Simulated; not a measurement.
# Nd2S4Rb2, PBE: a self-consistent calculation at fixed positions

Program: an electronic-structure code (development build), plane waves with its own PAW datasets. The cell matches entry 4030793 of the Crystallography Open Database, at 1.026 times its volume per atom.

## Input

Lengths are in Å, energies in eV and positions fractional. Keys for the starting density, mixing and convergence are left out.

```yaml
crystal:
  lattice:
    - [0.0, 2.44256462, 15.39606566]
    - [-2.11532916, -1.2212924, 15.39606566]
    - [2.11532916, -1.2212924, 15.39606566]
  atoms:
    - { symbol: Nd, position: [0.25, 0.25, 0.25], spin: 3.0 }
    - { symbol: Nd, position: [0.75, 0.75, 0.75], spin: -3.0 }
    - { symbol: S, position: [0.11635, 0.11635, 0.11635] }
    - { symbol: S, position: [0.61635, 0.61635, 0.61635] }
    - { symbol: S, position: [0.38365, 0.38365, 0.38365] }
    - { symbol: S, position: [0.88365, 0.88365, 0.88365] }
    - { symbol: Rb, position: [0.0, 0.0, 0.0] }
    - { symbol: Rb, position: [0.5, 0.5, 0.5] }
kpoints:
  mp_grid: { grid: [5, 5, 5], shift: [0.5, 0.5, 0.5] }
magnetization:
  spin_polarized: true
scf:
  occupations: { method: fermi_dirac }
hamiltonian:
  pseudopotentials: { kind: paw }
  xc: pbe
basis:
  ecutwfc: 420
```

## Result

- Free energy: -24819.4823 eV per cell, -3102.4353 eV per atom (its zero depends on the PAW datasets)
- Energy extrapolated to zero smearing: -24819.4387 eV per cell
- Valence electrons: 70
- k-points at the start of the run: 19
- Spin: collinear
- Total spin moment of the cell: about 0.0 μB

Electrons near each atom are the smooth valence density's integral over a sphere (radii in Å: Nd 1.40, S 1.32, Rb 1.40). The spheres may overlap, only waves up to 11 Å⁻¹ are summed, and the values aren't ionic charges. The spin moments are the program's own, from other spheres that don't overlap.

| Atom | Electrons | Spin moment, μB |
|---|---|---|
| Nd 1 | 11.45 | 3.06 |
| Nd 2 | 11.45 | -3.06 |
| S 3 | 5.34 | 0.06 |
| S 4 | 5.34 | -0.06 |
| S 5 | 5.34 | 0.06 |
| S 6 | 5.34 | -0.06 |
| Rb 7 | 7.47 | 0.00 |
| Rb 8 | 7.47 | 0.00 |

Long-wave Fourier components of the smooth valence density, as its integral over the cell times exp(-iG·r), in electrons:

| h k l | d, Å | Re | Im |
|---|---|---|---|
| 2 2 2 | 7.698 | -15.7 | 0.00 |
| 4 4 4 | 3.849 | 15.6 | 0.00 |
| 1 0 1 | 3.619 | -4.09 | 0.00 |
| 1 1 0 | 3.619 | -4.09 | 0.00 |
| 0 1 1 | 3.619 | -4.09 | 0.00 |
| 1 1 2 | 3.492 | 12.2 | 0.00 |
| 1 2 1 | 3.492 | 12.2 | 0.00 |
| 2 1 1 | 3.492 | 12.2 | 0.00 |
| 3 2 3 | 3.094 | 32.6 | 0.00 |
| 2 3 3 | 3.094 | 32.6 | 0.00 |
| 3 3 2 | 3.094 | 32.6 | 0.00 |
| 3 3 4 | 2.870 | 0.57 | 0.00 |
| 3 4 3 | 2.870 | 0.57 | 0.00 |
| 4 3 3 | 2.870 | 0.57 | 0.00 |

This state isn't known to be the ground state. An open f shell has many self-consistent states, and a run often ends in a higher one.
